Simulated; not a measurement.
# Se4Sb2Tl2, PBE: a self-consistent calculation at fixed positions

Program: an electronic-structure code (development build), plane waves with its own PAW datasets. The cell is strained, with displaced atoms. It was generated, and needn't be a real material.

## Input

Lengths are in Å, energies in eV and positions fractional. Keys for the starting density, mixing and convergence are left out.

```yaml
crystal:
  lattice:
    - [4.035669, 0.104821, -0.044618]
    - [0.112845, 4.414165, 0.022119]
    - [-0.128089, 0.058984, 12.293359]
  atoms:
    - { symbol: Se, position: [0.985534, 0.50542, 0.270644] }
    - { symbol: Se, position: [0.499367, 0.535148, 0.765631] }
    - { symbol: Se, position: [0.983979, 0.47725, 0.72069] }
    - { symbol: Se, position: [0.460284, 0.508678, 0.219293] }
    - { symbol: Sb, position: [0.998338, 0.970263, 0.006578] }
    - { symbol: Sb, position: [0.488743, 0.982265, 0.488808] }
    - { symbol: Tl, position: [0.52282, 0.515947, 0.011401] }
    - { symbol: Tl, position: [0.986127, 0.4815, 0.494001] }
kpoints:
  mp_grid: { grid: [5, 4, 2], shift: [0.0, 0.0, 0.5] }
magnetization:
  spin_polarized: false
scf:
  occupations: { method: fermi_dirac }
  lower_state_search: "off"
hamiltonian:
  pseudopotentials: { kind: paw }
  xc: pbe
basis:
  ecutwfc: 420
```

## Result

- Free energy: -57725.6456 eV per cell, -7215.7057 eV per atom (its zero depends on the PAW datasets)
- Energy extrapolated to zero smearing: -57725.5085 eV per cell
- Valence electrons: 120
- k-points at the start of the run: 20
- Spin: not polarised

Electrons near each atom are the smooth valence density's integral over a sphere (radii in Å: Se 1.40, Sb 1.40, Tl 1.40). The spheres may overlap, only waves up to 11 Å⁻¹ are summed, and the values aren't ionic charges.

| Atom | Electrons |
|---|---|
| Se 1 | 15.61 |
| Se 2 | 15.55 |
| Se 3 | 15.58 |
| Se 4 | 15.66 |
| Sb 5 | 13.04 |
| Sb 6 | 13.01 |
| Tl 7 | 11.41 |
| Tl 8 | 11.36 |

Long-wave Fourier components of the smooth valence density, as its integral over the cell times exp(-iG·r), in electrons:

| h k l | d, Å | Re | Im |
|---|---|---|---|
| 0 0 1 | 12.291 | -0.35 | -2.87 |
| 0 0 2 | 6.145 | -7.33 | -4.06 |
| 0 1 0 | 4.410 | -47.8 | 5.39 |
| 0 1 1 | 4.165 | 0.51 | 3.56 |
| 0 1 -1 | 4.136 | -0.12 | 3.37 |
| 0 0 3 | 4.097 | 0.86 | -7.12 |
| 1 0 0 | 4.031 | 0.37 | 0.63 |
| 1 0 -1 | 3.855 | -0.40 | 0.46 |
| 1 0 1 | 3.806 | -6.35 | 0.26 |
| 0 1 2 | 3.601 | 48.1 | 5.44 |
| 0 1 -2 | 3.565 | 49.5 | -3.66 |
| 1 0 -2 | 3.405 | 0.78 | 1.51 |
| 1 0 2 | 3.337 | -0.66 | 2.06 |
| 0 0 4 | 3.073 | 66.9 | 5.47 |

This state isn't known to be the ground state.
